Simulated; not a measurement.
# La3Sn7Co2, r2SCAN: a self-consistent calculation at fixed positions

Program: an electronic-structure code (development build), plane waves with its own PAW datasets. The cell is strained, with displaced atoms. It was generated, and needn't be a real material.

## Input

Lengths are in Å, energies in eV and positions fractional. Keys for the starting density, mixing and convergence are left out.

```yaml
crystal:
  lattice:
    - [4.587501, -0.020292, 0.001709]
    - [2.354759, -13.728575, -0.042962]
    - [-0.001712, -0.014606, -4.565069]
  atoms:
    - { symbol: La, position: [0.129276, 0.627677, 0.002206] }
    - { symbol: La, position: [0.786708, 0.374666, 0.99591] }
    - { symbol: Sn, position: [0.137254, 0.803044, 0.507913] }
    - { symbol: Sn, position: [0.888688, 0.175984, 0.511641] }
    - { symbol: La, position: [0.539632, 0.00836, 0.507728] }
    - { symbol: Sn, position: [0.993899, 0.993723, 0.003485] }
    - { symbol: Sn, position: [0.247408, 0.429092, 0.506507] }
    - { symbol: Sn, position: [0.701498, 0.575276, 0.557995] }
    - { symbol: Sn, position: [0.408421, 0.178548, 0.995674] }
    - { symbol: Sn, position: [0.642725, 0.814287, 0.01279] }
    - { symbol: Co, position: [0.372268, 0.267886, 0.503389] }
    - { symbol: Co, position: [0.62248, 0.737364, 0.445954] }
kpoints:
  mp_grid: { grid: [4, 2, 4], shift: [0.0, 0.0, 0.5] }
magnetization:
  spin_polarized: false
scf:
  occupations: { method: fermi_dirac }
  lower_state_search: "off"
hamiltonian:
  pseudopotentials: { kind: paw }
  xc: r2scan
basis:
  ecutwfc: 500
```

## Result

- Free energy: -71332.0585 eV per cell, -5944.3382 eV per atom (its zero depends on the PAW datasets)
- Energy extrapolated to zero smearing: -71331.9471 eV per cell
- Valence electrons: 165
- k-points at the start of the run: 16
- Spin: not polarised

Electrons near each atom are the smooth valence density's integral over a sphere (radii in Å: La 1.40, Sn 1.40, Co 1.39). The spheres may overlap, only waves up to 11 Å⁻¹ are summed, and the values aren't ionic charges.

| Atom | Electrons |
|---|---|
| La 1 | 8.25 |
| La 2 | 8.16 |
| Sn 3 | 12.41 |
| Sn 4 | 12.36 |
| La 5 | 8.30 |
| Sn 6 | 12.28 |
| Sn 7 | 12.54 |
| Sn 8 | 12.52 |
| Sn 9 | 12.37 |
| Sn 10 | 12.43 |
| Co 11 | 16.99 |
| Co 12 | 17.29 |

Long-wave Fourier components of the smooth valence density, as its integral over the cell times exp(-iG·r), in electrons:

| h k l | d, Å | Re | Im |
|---|---|---|---|
| 0 1 0 | 13.718 | 3.59 | 1.43 |
| 0 2 0 | 6.859 | -29.0 | -2.35 |
| 0 3 0 | 4.573 | -8.60 | -5.63 |
| 0 0 1 | 4.565 | -32.3 | 0.57 |
| 1 1 0 | 4.531 | -17.2 | 5.33 |
| 1 0 0 | 4.518 | -14.3 | 4.21 |
| 0 1 1 | 4.340 | 21.6 | -1.73 |
| 0 1 -1 | 4.323 | 11.4 | 4.36 |
| 1 2 0 | 4.115 | 32.0 | 2.20 |
| 1 -1 0 | 4.086 | 25.3 | 0.80 |
| 0 2 1 | 3.812 | 22.6 | 7.61 |
| 0 2 -1 | 3.789 | 17.5 | -5.02 |
| 1 3 0 | 3.535 | 9.21 | -0.21 |
| 1 -2 0 | 3.504 | 11.8 | 0.68 |

This state isn't known to be the ground state.
